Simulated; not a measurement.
# RhNbSn, PBE: a self-consistent calculation at fixed positions

Program: an electronic-structure code (development build), plane waves with its own PAW datasets. The cell is a crystal's, with a point defect. It was generated, and needn't be a real material.

## Input

Lengths are in Å, energies in eV and positions fractional. Keys for the starting density, mixing and convergence are left out.

```yaml
crystal:
  lattice:
    - [-0.016994, 3.037079, 3.160304]
    - [2.961292, 0.017159, 3.126151]
    - [2.987671, 3.029304, -0.00922]
  atoms:
    - { symbol: Rh, position: [0.227363, 0.28102, 0.207758] }
    - { symbol: Nb, position: [0.953347, 0.016805, 0.961779] }
    - { symbol: Sn, position: [0.527684, 0.477894, 0.512329] }
kpoints:
  mp_grid: { grid: [5, 5, 5], shift: [0.5, 0.0, 0.5] }
magnetization:
  spin_polarized: false
scf:
  occupations: { method: fermi_dirac }
hamiltonian:
  pseudopotentials: { kind: paw }
  xc: pbe
basis:
  ecutwfc: 420
```

## Result

- Free energy: -16979.9587 eV per cell, -5659.9862 eV per atom (its zero depends on the PAW datasets)
- Energy extrapolated to zero smearing: -16979.9576 eV per cell
- Valence electrons: 44
- k-points at the start of the run: 63
- Spin: not polarised

Electrons near each atom are the smooth valence density's integral over a sphere (radii in Å: Rh 1.40, Nb 1.40, Sn 1.40). The spheres may overlap, only waves up to 11 Å⁻¹ are summed, and the values aren't ionic charges.

| Atom | Electrons |
|---|---|
| Rh 1 | 16.75 |
| Nb 2 | 11.41 |
| Sn 3 | 12.67 |

Long-wave Fourier components of the smooth valence density, as the integral over the cell of the density times exp(-iG·r), in electrons:

| h k l | d, Å | Re | Im |
|---|---|---|---|
| 1 0 0 | 3.543 | 0.17 | -8.08 |
| 0 0 1 | 3.532 | 1.65 | -9.06 |
| 1 1 1 | 3.518 | -4.55 | 16.2 |
| 0 1 0 | 3.492 | -3.65 | -13.9 |
| 1 1 0 | 3.147 | 4.34 | 1.63 |
| 1 0 1 | 3.025 | 3.87 | -2.85 |
| 0 1 1 | 2.983 | 4.09 | 0.65 |
| 2 1 1 | 2.190 | 16.0 | 3.86 |
| 1 0 -1 | 2.180 | 17.6 | -1.25 |
| 0 1 -1 | 2.172 | 16.4 | -3.54 |
| 1 2 1 | 2.150 | 17.1 | 1.63 |
| 1 1 2 | 2.127 | 15.2 | 4.85 |
| 1 -1 0 | 2.120 | 15.9 | 2.25 |
| 2 1 0 | 1.893 | -2.26 | 8.51 |

This state isn't known to be the ground state.
